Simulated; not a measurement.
# Cd6Ba2YRu, r2SCAN: a self-consistent calculation at fixed positions

Program: an electronic-structure code (development build), plane waves with its own PAW datasets. The cell is a known structure type with other elements put in, then strained and with its atoms displaced. It was generated, and needn't be a real material.

## Input

Lengths are in Å, energies in eV and positions fractional. Keys for the starting density, mixing and convergence are left out.

```yaml
crystal:
  lattice:
    - [-0.009328, 4.862209, 4.835363]
    - [4.855824, -0.035431, 4.861466]
    - [4.83816, 4.870648, -0.017768]
  atoms:
    - { symbol: Cd, position: [0.735311, 0.263012, 0.264832] }
    - { symbol: Cd, position: [0.262222, 0.736936, 0.268501] }
    - { symbol: Cd, position: [0.267336, 0.730836, 0.728151] }
    - { symbol: Cd, position: [0.727807, 0.266005, 0.739516] }
    - { symbol: Cd, position: [0.263519, 0.271565, 0.726875] }
    - { symbol: Cd, position: [0.733604, 0.733759, 0.267916] }
    - { symbol: Ba, position: [0.246284, 0.247093, 0.25388] }
    - { symbol: Ba, position: [0.749225, 0.746941, 0.745754] }
    - { symbol: "Y", position: [0.005451, 0.000876, 0.99465] }
    - { symbol: Ru, position: [0.497937, 0.499144, 0.498325] }
kpoints:
  mp_grid: { grid: [3, 3, 3], shift: [0.5, 0.5, 0.0] }
magnetization:
  spin_polarized: false
scf:
  occupations: { method: fermi_dirac }
  lower_state_search: "off"
hamiltonian:
  pseudopotentials: { kind: paw }
  xc: r2scan
basis:
  ecutwfc: 500
```

## Result

- Free energy: -71279.5653 eV per cell, -7127.9565 eV per atom (its zero depends on the PAW datasets)
- Energy extrapolated to zero smearing: -71279.3911 eV per cell
- Valence electrons: 167
- k-points at the start of the run: 14
- Spin: not polarised

Electrons near each atom are the smooth valence density's integral over a sphere (radii in Å: Cd 1.40, Ba 1.40, Y 1.40, Ru 1.40). The spheres may overlap, only waves up to 11 Å⁻¹ are summed, and the values aren't ionic charges.

| Atom | Electrons |
|---|---|
| Cd 1 | 19.21 |
| Cd 2 | 19.21 |
| Cd 3 | 19.26 |
| Cd 4 | 19.18 |
| Cd 5 | 19.26 |
| Cd 6 | 19.19 |
| Ba 7 | 7.43 |
| Ba 8 | 7.43 |
| Y 9 | 9.45 |
| Ru 10 | 16.47 |

Long-wave Fourier components of the smooth valence density, as its integral over the cell times exp(-iG·r), in electrons:

| h k l | d, Å | Re | Im |
|---|---|---|---|
| 0 1 0 | 5.647 | -16.1 | -0.10 |
| 0 0 1 | 5.620 | -17.3 | 0.05 |
| 1 0 0 | 5.607 | -15.6 | -0.57 |
| 1 1 1 | 5.593 | -15.7 | -0.59 |
| 1 0 1 | 4.884 | 43.2 | 1.24 |
| 1 1 0 | 4.857 | 43.2 | 0.89 |
| 0 1 1 | 4.852 | 43.3 | -2.38 |
| 0 1 -1 | 3.460 | -2.30 | 0.26 |
| 1 -1 0 | 3.451 | -2.54 | 0.26 |
| 1 2 1 | 3.435 | -2.46 | -0.88 |
| 1 1 2 | 3.433 | -2.44 | 0.88 |
| 1 0 -1 | 3.430 | -2.43 | 2.47 |
| 2 1 1 | 3.429 | -2.65 | 0.03 |
| 1 -1 1 | 2.954 | -3.40 | -0.21 |

This state isn't known to be the ground state.
